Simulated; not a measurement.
# Zn4F8, r2SCAN: a self-consistent calculation at fixed positions

Program: an electronic-structure code (development build), plane waves with its own PAW datasets. The cell is a known structure type with other elements put in, at an estimated volume, with no exact symmetry. It was generated, and needn't be a real material.

## Input

Lengths are in Å, energies in eV and positions fractional. Keys for the starting density, mixing and convergence are left out.

```yaml
crystal:
  lattice:
    - [4.80158952, -0.02791393, -0.03960303]
    - [-0.05429277, 4.60994456, 3.12909501]
    - [0.00153509, -4.6442055, 3.18053026]
  atoms:
    - { symbol: Zn, position: [0.008292, 0.984674, 0.978681] }
    - { symbol: Zn, position: [0.05283, 0.504629, 0.489612] }
    - { symbol: Zn, position: [0.572922, 0.485298, 0.026865] }
    - { symbol: Zn, position: [0.537216, 0.005927, 0.459934] }
    - { symbol: F, position: [0.348412, 0.61483, 0.324501] }
    - { symbol: F, position: [0.279208, 0.192889, 0.88921] }
    - { symbol: F, position: [0.230658, 0.19107, 0.379739] }
    - { symbol: F, position: [0.167518, 0.647532, 0.830756] }
    - { symbol: F, position: [0.64898, 0.842697, 0.208818] }
    - { symbol: F, position: [0.706264, 0.329643, 0.61926] }
    - { symbol: F, position: [0.77364, 0.329764, 0.186477] }
    - { symbol: F, position: [0.772673, 0.857912, 0.650995] }
kpoints:
  mp_grid: { grid: [4, 4, 4], shift: [0.5, 0.0, 0.0] }
magnetization:
  spin_polarized: false
scf:
  occupations: { method: fermi_dirac }
  lower_state_search: "off"
hamiltonian:
  pseudopotentials: { kind: paw }
  xc: r2scan
basis:
  ecutwfc: 500
```

## Result

- Free energy: -19783.3689 eV per cell, -1648.6141 eV per atom (its zero depends on the PAW datasets)
- Energy extrapolated to zero smearing: -19783.3689 eV per cell
- Valence electrons: 104
- k-points at the start of the run: 32
- Spin: not polarised

Electrons near each atom are the smooth valence density's integral over a sphere (radii in Å: Zn 1.40, F 0.96). The spheres may overlap, only waves up to 11 Å⁻¹ are summed, and the values aren't ionic charges.

| Atom | Electrons |
|---|---|
| Zn 1 | 11.35 |
| Zn 2 | 11.91 |
| Zn 3 | 12.05 |
| Zn 4 | 13.76 |
| F 5 | 6.81 |
| F 6 | 6.75 |
| F 7 | 6.78 |
| F 8 | 6.76 |
| F 9 | 7.06 |
| F 10 | 6.77 |
| F 11 | 6.81 |
| F 12 | 6.75 |

Long-wave Fourier components of the smooth valence density, as its integral over the cell times exp(-iG·r), in electrons:

| h k l | d, Å | Re | Im |
|---|---|---|---|
| 0 0 1 | 5.240 | -3.90 | -6.48 |
| 0 1 0 | 5.186 | -2.79 | -3.72 |
| 1 0 0 | 4.801 | -3.94 | 3.44 |
| 0 1 -1 | 4.627 | 1.83 | -1.76 |
| 1 -1 0 | 3.559 | 0.85 | 2.96 |
| 1 0 -1 | 3.552 | 0.45 | -11.2 |
| 1 0 1 | 3.527 | 4.93 | 10.6 |
| 1 1 0 | 3.487 | -2.14 | 4.82 |
| 1 -1 1 | 3.352 | 37.7 | -10.0 |
| 1 1 -1 | 3.312 | 39.9 | -9.07 |
| 0 1 1 | 3.154 | -1.09 | 2.96 |
| 0 1 -2 | 2.783 | 0.51 | -13.0 |
| 0 2 -1 | 2.759 | -1.27 | 3.42 |
| 1 -1 -1 | 2.657 | 17.3 | -12.1 |

This state isn't known to be the ground state.
